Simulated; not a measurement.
# Th2Ir4, PBE with spin-orbit coupling: a self-consistent calculation at fixed positions

Program: an electronic-structure code (development build), plane waves with its own PAW datasets. The cell is a known structure type with other elements put in, at an estimated volume. It was generated, and needn't be a real material.

## Input

Lengths are in Å, energies in eV and positions fractional. Keys for the starting density, mixing and convergence are left out.

```yaml
crystal:
  lattice:
    - [0.0, 3.896223, 3.896223]
    - [3.896223, 0.0, 3.896223]
    - [3.896223, 3.896223, 0.0]
  atoms:
    - { symbol: Th, position: [0.0, 0.0, 0.0] }
    - { symbol: Th, position: [0.25, 0.25, 0.25] }
    - { symbol: Ir, position: [0.625, 0.625, 0.625] }
    - { symbol: Ir, position: [0.125, 0.625, 0.625] }
    - { symbol: Ir, position: [0.625, 0.625, 0.125] }
    - { symbol: Ir, position: [0.625, 0.125, 0.625] }
kpoints:
  mp_grid: { grid: [4, 4, 4], shift: [0.0, 0.0, 0.0] }
magnetization:
  noncollinear: true
  spin_orbit: true
scf:
  occupations: { method: fermi_dirac, width: 0.051 }
hamiltonian:
  pseudopotentials: { kind: paw_fr }
  xc: pbe
basis:
  ecutwfc: 420
```

## Result

- Free energy: -74487.5182 eV per cell, -12414.5864 eV per atom (its zero depends on the PAW datasets)
- Energy extrapolated to zero smearing: -74487.4880 eV per cell
- Valence electrons: 92
- k-points at the start of the run: 8
- Spin: spinor wavefunctions, with every site's spin moment under 0.01 μB

Electrons near each atom are the smooth valence density's integral over a sphere (radii in Å: Th 1.40, Ir 1.40). The spheres may overlap, only waves up to 11 Å⁻¹ are summed, and the values aren't ionic charges.

| Atom | Electrons |
|---|---|
| Th 1 | 8.61 |
| Th 2 | 8.61 |
| Ir 3 | 16.00 |
| Ir 4 | 16.00 |
| Ir 5 | 16.00 |
| Ir 6 | 16.00 |

Long-wave Fourier components of the smooth valence density, as its integral over the cell times exp(-iG·r), in electrons:

| h k l | d, Å | Re | Im |
|---|---|---|---|
| 0 0 1 | 4.499 | -11.8 | 11.8 |
| 0 1 0 | 4.499 | -11.8 | 11.8 |
| 1 0 0 | 4.499 | -11.8 | 11.8 |
| 1 1 1 | 4.499 | -11.8 | -11.8 |
| 0 1 -1 | 2.755 | 6.14 | 0.00 |
| 1 0 -1 | 2.755 | 6.14 | 0.00 |
| 1 1 2 | 2.755 | 6.14 | 0.00 |
| 1 2 1 | 2.755 | 6.14 | 0.00 |
| 1 -1 0 | 2.755 | 6.14 | 0.00 |
| 2 1 1 | 2.755 | 6.14 | 0.00 |
| 0 1 2 | 2.349 | 12.5 | 12.5 |
| 0 2 1 | 2.349 | 12.5 | 12.5 |
| 1 0 2 | 2.349 | 12.5 | 12.5 |
| 1 1 -1 | 2.349 | 12.5 | -12.5 |

This state isn't known to be the ground state.
